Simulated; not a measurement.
# NbF4Se2Na2Cu2, r2SCAN: a self-consistent calculation at fixed positions

Program: an electronic-structure code (development build), plane waves with its own PAW datasets. The cell is a stack of two films. It was generated, and needn't be a real material.

## Input

Lengths are in Å, energies in eV and positions fractional. Keys for the starting density, mixing and convergence are left out.

```yaml
crystal:
  lattice:
    - [4.262714, 0.008843, 0.01705]
    - [0.008843, 4.210796, -0.016177]
    - [0.046548, -0.044164, 11.434004]
  atoms:
    - { symbol: Nb, position: [0.43536, 0.806514, 0.275013], spin: 1.0 }
    - { symbol: F, position: [0.932484, 0.80443, 0.280419] }
    - { symbol: F, position: [0.431278, 0.28302, 0.283947] }
    - { symbol: F, position: [0.423791, 0.789142, 0.115495] }
    - { symbol: F, position: [0.93979, 0.300733, 0.081896] }
    - { symbol: Se, position: [0.323521, 0.534078, 0.827965] }
    - { symbol: Se, position: [0.831527, 0.053144, 0.549254] }
    - { symbol: Na, position: [0.345912, 0.56139, 0.481949] }
    - { symbol: Na, position: [0.841342, 0.042518, 0.906398] }
    - { symbol: Cu, position: [0.831461, 0.547646, 0.689238], spin: 1.0 }
    - { symbol: Cu, position: [0.322781, 0.06307, 0.684351], spin: 1.0 }
kpoints:
  mp_grid: { grid: [4, 4, 2], shift: [0.5, 0.0, 0.5] }
magnetization:
  spin_polarized: true
scf:
  occupations: { method: fermi_dirac }
hamiltonian:
  pseudopotentials: { kind: paw }
  xc: r2scan
basis:
  ecutwfc: 500
```

## Result

- Free energy: -35002.2653 eV per cell, -3182.0241 eV per atom (its zero depends on the PAW datasets)
- Energy extrapolated to zero smearing: -35002.1730 eV per cell
- Valence electrons: 129
- k-points at the start of the run: 16
- Spin: collinear
- Total spin moment of the cell: about 1.4 μB

Electrons near each atom are the smooth valence density's integral over a sphere (radii in Å: Nb 1.40, F 0.96, Se 1.40, Na 1.40, Cu 1.40). The spheres may overlap, only waves up to 11 Å⁻¹ are summed, and the values aren't ionic charges. The spin moments are the program's own, from other spheres that don't overlap.

| Atom | Electrons | Spin moment, μB |
|---|---|---|
| Nb 1 | 11.50 | 0.61 |
| F 2 | 6.74 | 0.02 |
| F 3 | 6.76 | 0.02 |
| F 4 | 6.71 | 0.03 |
| F 5 | 6.62 | -0.10 |
| Se 6 | 14.97 | -0.03 |
| Se 7 | 15.08 | -0.02 |
| Na 8 | 8.35 | 0.03 |
| Na 9 | 8.22 | 0.00 |
| Cu 10 | 18.32 | -0.03 |
| Cu 11 | 18.32 | -0.03 |

Long-wave Fourier components of the smooth valence density, as its integral over the cell times exp(-iG·r), in electrons:

| h k l | d, Å | Re | Im |
|---|---|---|---|
| 0 0 1 | 11.434 | -16.6 | 23.0 |
| 0 0 2 | 5.717 | -27.4 | -16.4 |
| 1 0 0 | 4.263 | -6.30 | -4.54 |
| 0 1 0 | 4.211 | 2.64 | 5.62 |
| 1 0 1 | 4.005 | -0.09 | 4.91 |
| 1 0 -1 | 3.983 | 2.39 | -12.4 |
| 0 1 -1 | 3.961 | -16.1 | 6.66 |
| 0 1 1 | 3.941 | 3.97 | -7.23 |
| 0 0 3 | 3.811 | 8.85 | 7.46 |
| 1 0 2 | 3.430 | 23.1 | 6.99 |
| 1 0 -2 | 3.404 | 3.14 | 21.5 |
| 0 1 -2 | 3.403 | 14.3 | -0.54 |
| 0 1 2 | 3.378 | 3.19 | -20.9 |
| 1 1 0 | 3.002 | 4.19 | -2.47 |

This state isn't known to be the ground state.
